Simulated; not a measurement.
# Te, PBE: a self-consistent calculation at fixed positions

Program: an electronic-structure code (development build), plane waves with its own PAW datasets. The system is an isolated atom, molecule or cluster in a periodic box.

## Input

Lengths are in Å, energies in eV and positions fractional. Keys for the starting density, mixing and convergence are left out.

```yaml
crystal:
  lattice:
    - [8.622793, 0.0, 0.0]
    - [0.0, 8.622793, 0.0]
    - [0.0, 0.0, 8.622793]
  atoms:
    - { symbol: Te, position: [0.5, 0.5, 0.5], spin: 1.0 }
kpoints:
  mp_grid: { grid: [1, 1, 1], shift: [0.0, 0.0, 0.0] }
magnetization:
  spin_polarized: true
scf:
  occupations: { method: methfessel_paxton, width: 0.0141 }
hamiltonian:
  pseudopotentials: { kind: paw }
  xc: pbe
basis:
  ecutwfc: 420
total_charge: -1
```

## Result

- Free energy: -6980.9452 eV per cell, -6980.9452 eV per atom (its zero depends on the PAW datasets)
- Energy extrapolated to zero smearing: -6980.9452 eV per cell
- Valence electrons: 17
- k-points at the start of the run: 1 (the crystal's symmetry wasn't imposed)
- Spin: collinear
- Total spin moment of the cell: about 1.0 μB

Electrons near each atom are the smooth valence density's integral over a sphere (radii in Å: Te 1.40). The spheres may overlap, only waves up to 11 Å⁻¹ are summed, and the values aren't ionic charges. The spin moments are the program's own, from other spheres that don't overlap.

| Atom | Electrons | Spin moment, μB |
|---|---|---|
| Te 1 | 13.98 | 1.00 |

Long-wave Fourier components of the smooth valence density, as its integral over the cell times exp(-iG·r), in electrons:

| h k l | d, Å | Re | Im |
|---|---|---|---|
| 0 0 1 | 8.623 | -15.4 | 0.00 |
| 0 1 0 | 8.623 | -15.4 | 0.00 |
| 1 0 0 | 8.623 | -15.4 | 0.00 |
| 0 1 1 | 6.097 | 14.0 | 0.00 |
| 0 1 -1 | 6.097 | 14.2 | 0.00 |
| 1 0 1 | 6.097 | 14.0 | 0.00 |
| 1 0 -1 | 6.097 | 14.2 | 0.00 |
| 1 1 0 | 6.097 | 14.2 | 0.00 |
| 1 -1 0 | 6.097 | 14.0 | 0.00 |
| 1 1 1 | 4.978 | -12.9 | 0.00 |
| 1 1 -1 | 4.978 | -13.3 | 0.00 |
| 1 -1 1 | 4.978 | -12.9 | 0.00 |
| 1 -1 -1 | 4.978 | -12.9 | 0.00 |
| 0 0 2 | 4.311 | 12.0 | 0.00 |

This state isn't known to be the ground state.
